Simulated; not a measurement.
# Cl2B2N2H10, a composed functional: a self-consistent calculation at fixed positions

Program: an electronic-structure code (development build), plane waves with its own PAW datasets. The cell is a slab in vacuum. It was generated, and needn't be a real material.

## Input

Lengths are in Å, energies in eV and positions fractional. Keys for the starting density, mixing and convergence are left out.

```yaml
crystal:
  lattice:
    - [10.653401, 0.0, 0.0]
    - [0.112661, 8.584219, 0.0]
    - [0.0, 0.0, 18.44812316]
  atoms:
    - { symbol: Cl, position: [0.598239, 0.152931, 0.46075148] }
    - { symbol: Cl, position: [0.267129, 0.64871, 0.46737501] }
    - { symbol: B, position: [0.57757, 0.975266, 0.52065347] }
    - { symbol: B, position: [0.9165, 0.471577, 0.51042722] }
    - { symbol: "N", position: [0.921615, 0.043086, 0.49889762] }
    - { symbol: "N", position: [0.571911, 0.534327, 0.53890854] }
    - { symbol: H, position: [0.668485, 0.909027, 0.53115142] }
    - { symbol: H, position: [0.824138, 0.405405, 0.50138383] }
    - { symbol: H, position: [0.486235, 0.905129, 0.49072735] }
    - { symbol: H, position: [0.994344, 0.396295, 0.53101874] }
    - { symbol: H, position: [0.9035, 0.953203, 0.53044024] }
    - { symbol: H, position: [0.588854, 0.454375, 0.49745527] }
    - { symbol: H, position: [0.840915, 0.106297, 0.49522368] }
    - { symbol: H, position: [0.651621, 0.603491, 0.53924852] }
    - { symbol: H, position: [0.990168, 0.118667, 0.51759364] }
    - { symbol: H, position: [0.489491, 0.616425, 0.50928094] }
kpoints:
  mp_grid: { grid: [2, 2, 1], shift: [0.0, 0.5, 0.0] }
magnetization:
  spin_polarized: false
scf:
  occupations: { method: gaussian, width: 0.0257 }
  lower_state_search: "off"
hamiltonian:
  pseudopotentials: { kind: paw }
  xc: { exchange: pbe, correlation: none }
efield:
  axis: 3
  dipole_correction: true
basis:
  ecutwfc: 420
```

## Result

- Free energy: -3330.9833 eV per cell, -208.1865 eV per atom (its zero depends on the PAW datasets)
- Energy extrapolated to zero smearing: -3330.9780 eV per cell
- Valence electrons: 40
- k-points at the start of the run: 2
- Spin: not polarised

Electrons near each atom are the smooth valence density's integral over a sphere (radii in Å: Cl 1.28, B 1.15, N 1.02, H 0.66). The spheres may overlap, only waves up to 11 Å⁻¹ are summed, and the values aren't ionic charges.

| Atom | Electrons |
|---|---|
| Cl 1 | 6.18 |
| Cl 2 | 5.93 |
| B 3 | 2.96 |
| B 4 | 2.73 |
| N 5 | 5.39 |
| N 6 | 5.13 |
| H 7 | 0.84 |
| H 8 | 0.81 |
| H 9 | 0.72 |
| H 10 | 0.85 |
| H 11 | 1.01 |
| H 12 | 0.92 |
| H 13 | 0.97 |
| H 14 | 0.93 |
| H 15 | 0.91 |
| H 16 | 0.65 |

Long-wave Fourier components of the smooth valence density, as its integral over the cell times exp(-iG·r), in electrons:

| h k l | d, Å | Re | Im |
|---|---|---|---|
| 0 0 1 | 18.448 | -38.7 | -0.58 |
| 1 0 0 | 10.652 | -6.52 | 8.17 |
| 1 0 1 | 9.225 | 4.46 | -7.68 |
| 1 0 -1 | 9.225 | 7.68 | -8.30 |
| 0 0 2 | 9.224 | 35.0 | 0.96 |
| 0 1 0 | 8.584 | -0.18 | -0.30 |
| 0 1 1 | 7.783 | -0.51 | -0.97 |
| 0 1 -1 | 7.783 | 0.63 | 1.61 |
| 1 0 2 | 6.973 | -1.82 | 6.91 |
| 1 0 -2 | 6.973 | -7.81 | 8.01 |
| 1 1 0 | 6.727 | 11.3 | 3.90 |
| 1 -1 0 | 6.642 | -5.26 | 7.89 |
| 1 1 1 | 6.320 | -7.90 | -4.25 |
| 1 1 -1 | 6.320 | -13.9 | -3.03 |

This state isn't known to be the ground state.
